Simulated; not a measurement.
# ErNiSi, PBE: a self-consistent calculation at fixed positions

Program: an electronic-structure code (development build), plane waves with its own PAW datasets. The cell is disordered. It was generated, and needn't be a real material.

## Input

Lengths are in Å, energies in eV and positions fractional. Keys for the starting density, mixing and convergence are left out.

```yaml
crystal:
  lattice:
    - [3.888656, -0.263363, -0.154125]
    - [0.349254, 4.341034, -0.520217]
    - [-0.026755, 1.274517, 3.196153]
  atoms:
    - { symbol: Er, position: [0.421796, 0.532991, 0.849961] }
    - { symbol: Ni, position: [0.946567, 0.24294, 0.442315] }
    - { symbol: Si, position: [0.885914, 0.778891, 0.289094] }
kpoints:
  mp_grid: { grid: [5, 4, 5], shift: [0.5, 0.5, 0.0] }
magnetization:
  spin_polarized: false
scf:
  occupations: { method: fermi_dirac }
  lower_state_search: "off"
hamiltonian:
  pseudopotentials: { kind: paw }
  xc: pbe
basis:
  ecutwfc: 420
```

## Result

- Free energy: -18562.1985 eV per cell, -6187.3995 eV per atom (its zero depends on the PAW datasets)
- Energy extrapolated to zero smearing: -18561.9336 eV per cell
- Valence electrons: 44
- k-points at the start of the run: 50
- Spin: not polarised

Electrons near each atom are the smooth valence density's integral over a sphere (radii in Å: Er 1.40, Ni 1.38, Si 1.40). The spheres may overlap, only waves up to 11 Å⁻¹ are summed, and the values aren't ionic charges.

| Atom | Electrons |
|---|---|
| Er 1 | 20.15 |
| Ni 2 | 17.73 |
| Si 3 | 3.54 |

Long-wave Fourier components of the smooth valence density, as its integral over the cell times exp(-iG·r), in electrons:

| h k l | d, Å | Re | Im |
|---|---|---|---|
| 0 1 0 | 4.237 | -16.0 | -9.75 |
| 1 0 0 | 3.889 | 0.93 | -1.66 |
| 0 0 1 | 3.317 | -4.64 | 6.01 |
| 0 1 1 | 3.016 | -15.2 | 2.26 |
| 1 1 0 | 2.918 | 18.1 | -7.70 |
| 1 -1 0 | 2.815 | 7.50 | 21.1 |
| 1 0 -1 | 2.624 | -25.1 | 6.47 |
| 1 -1 -1 | 2.435 | 11.4 | -14.7 |
| 1 0 1 | 2.433 | -10.8 | -20.4 |
| 0 1 -1 | 2.336 | -1.54 | 22.1 |
| 1 1 1 | 2.334 | -3.65 | 20.0 |
| 0 2 0 | 2.119 | -0.87 | -5.38 |
| 1 1 -1 | 2.071 | 8.29 | 4.10 |
| 0 2 1 | 2.040 | 18.6 | 9.88 |

This state isn't known to be the ground state.
